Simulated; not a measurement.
# NGeCa3, PBEsol: a self-consistent calculation at fixed positions

Program: an electronic-structure code (development build), plane waves with its own PAW datasets. The cell matches entry 1527231 of the Crystallography Open Database, at 0.986 times its volume per atom.

## Input

Lengths are in Å, energies in eV and positions fractional. Keys for the starting density, mixing and convergence are left out.

```yaml
crystal:
  lattice:
    - [4.734578, 0.0, 0.0]
    - [0.0, 4.734578, 0.0]
    - [0.0, 0.0, 4.734578]
  atoms:
    - { symbol: "N", position: [0.5, 0.5, 0.5] }
    - { symbol: Ge, position: [0.0, 0.0, 0.0] }
    - { symbol: Ca, position: [0.0, 0.5, 0.5] }
    - { symbol: Ca, position: [0.5, 0.0, 0.5] }
    - { symbol: Ca, position: [0.5, 0.5, 0.0] }
kpoints:
  mp_grid: { grid: [4, 4, 4], shift: [0.5, 0.5, 0.5] }
magnetization:
  spin_polarized: false
scf:
  occupations: { method: cold, width: 0.0386 }
  lower_state_search: "off"
hamiltonian:
  pseudopotentials: { kind: paw }
  xc: pbesol
basis:
  ecutwfc: 420
```

## Result

- Free energy: -10017.1006 eV per cell, -2003.4201 eV per atom (its zero depends on the PAW datasets)
- Energy extrapolated to zero smearing: -10017.1007 eV per cell
- Valence electrons: 49
- k-points at the start of the run: 4
- Spin: not polarised

Electrons near each atom are the smooth valence density's integral over a sphere (radii in Å: N 1.02, Ge 1.40, Ca 1.40). The spheres may overlap, only waves up to 11 Å⁻¹ are summed, and the values aren't ionic charges.

| Atom | Electrons |
|---|---|
| N 1 | 4.77 |
| Ge 2 | 12.77 |
| Ca 3 | 8.62 |
| Ca 4 | 8.62 |
| Ca 5 | 8.62 |

Long-wave Fourier components of the smooth valence density, as its integral over the cell times exp(-iG·r), in electrons:

| h k l | d, Å | Re | Im |
|---|---|---|---|
| 0 0 1 | 4.735 | -0.19 | 0.00 |
| 0 1 0 | 4.735 | -0.19 | 0.00 |
| 1 0 0 | 4.735 | -0.19 | 0.00 |
| 0 1 1 | 3.348 | 8.07 | 0.00 |
| 0 1 -1 | 3.348 | 8.07 | 0.00 |
| 1 0 1 | 3.348 | 8.07 | 0.00 |
| 1 0 -1 | 3.348 | 8.07 | 0.00 |
| 1 1 0 | 3.348 | 8.07 | 0.00 |
| 1 -1 0 | 3.348 | 8.07 | 0.00 |
| 1 1 1 | 2.733 | 21.4 | 0.00 |
| 1 1 -1 | 2.733 | 21.4 | 0.00 |
| 1 -1 1 | 2.733 | 21.4 | 0.00 |
| 1 -1 -1 | 2.733 | 21.4 | 0.00 |
| 0 0 2 | 2.367 | 24.4 | 0.00 |

This state isn't known to be the ground state.
